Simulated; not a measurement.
# Sm2Se8Ge2K2, a composed functional: a self-consistent calculation at fixed positions

Program: an electronic-structure code (development build), plane waves with its own PAW datasets. The cell is a slab in vacuum. It was generated, and needn't be a real material.

## Input

Lengths are in Å, energies in eV and positions fractional. Keys for the starting density, mixing and convergence are left out.

```yaml
crystal:
  lattice:
    - [7.041597, 0.0, 0.0]
    - [-0.0876, -6.840153, 0.0]
    - [0.0, 0.0, 17.044675]
  atoms:
    - { symbol: Sm, position: [0.281566, 0.038826, 0.28782] }
    - { symbol: Sm, position: [0.793203, 0.461325, 0.341411] }
    - { symbol: Se, position: [0.031572, 0.149856, 0.425616] }
    - { symbol: Se, position: [0.5406, 0.345885, 0.204572] }
    - { symbol: Se, position: [0.502835, 0.182971, 0.429698] }
    - { symbol: Se, position: [0.018925, 0.314784, 0.195865] }
    - { symbol: Ge, position: [0.765494, 0.947877, 0.406782] }
    - { symbol: Ge, position: [0.257392, 0.541557, 0.218374] }
    - { symbol: Se, position: [0.256711, 0.810655, 0.136796] }
    - { symbol: Se, position: [0.747671, 0.675896, 0.495938] }
    - { symbol: Se, position: [0.694098, 0.846202, 0.275787] }
    - { symbol: Se, position: [0.196335, 0.64779, 0.361439] }
    - { symbol: K, position: [0.786359, 0.684404, 0.087855] }
    - { symbol: K, position: [0.273858, 0.228387, 0.020139] }
kpoints:
  mp_grid: { grid: [3, 3, 1], shift: [0.5, 0.5, 0.0] }
magnetization:
  spin_polarized: false
scf:
  occupations: { method: fermi_dirac }
  lower_state_search: "off"
hamiltonian:
  pseudopotentials: { kind: paw }
  xc: { exchange: { rpbe: 0.71, slater: 0.29 }, correlation: vwn5 }
basis:
  ecutwfc: 420
```

## Result

- Free energy: -71996.4434 eV per cell, -5142.6031 eV per atom (its zero depends on the PAW datasets)
- Energy extrapolated to zero smearing: -71995.7789 eV per cell
- Valence electrons: 206
- k-points at the start of the run: 5
- Spin: not polarised

Electrons near each atom are the smooth valence density's integral over a sphere (radii in Å: Sm 1.40, Se 1.40, Ge 1.40, K 1.40). The spheres may overlap, only waves up to 11 Å⁻¹ are summed, and the values aren't ionic charges.

| Atom | Electrons |
|---|---|
| Sm 1 | 13.61 |
| Sm 2 | 13.61 |
| Se 3 | 15.03 |
| Se 4 | 15.06 |
| Se 5 | 14.96 |
| Se 6 | 15.13 |
| Ge 7 | 13.06 |
| Ge 8 | 13.12 |
| Se 9 | 15.10 |
| Se 10 | 14.92 |
| Se 11 | 15.09 |
| Se 12 | 14.93 |
| K 13 | 7.78 |
| K 14 | 7.78 |

Long-wave Fourier components of the smooth valence density, as its integral over the cell times exp(-iG·r), in electrons:

| h k l | d, Å | Re | Im |
|---|---|---|---|
| 0 0 1 | 17.045 | -42.1 | -139 |
| 0 0 2 | 8.522 | -24.5 | 28.7 |
| 1 0 0 | 7.041 | 1.22 | -1.18 |
| 0 1 0 | 6.840 | -3.36 | 0.12 |
| 1 0 1 | 6.508 | -14.8 | -32.7 |
| 1 0 -1 | 6.508 | 8.13 | -33.0 |
| 0 1 1 | 6.348 | -14.4 | 5.96 |
| 0 1 -1 | 6.348 | -11.2 | -7.19 |
| 0 0 3 | 5.682 | -13.7 | -18.6 |
| 1 0 2 | 5.428 | -14.7 | 25.2 |
| 1 0 -2 | 5.428 | 24.8 | 16.3 |
| 0 1 2 | 5.335 | 23.3 | 20.8 |
| 0 1 -2 | 5.335 | 7.35 | -18.0 |
| 1 -1 0 | 4.938 | 8.14 | -4.69 |

This state isn't known to be the ground state.
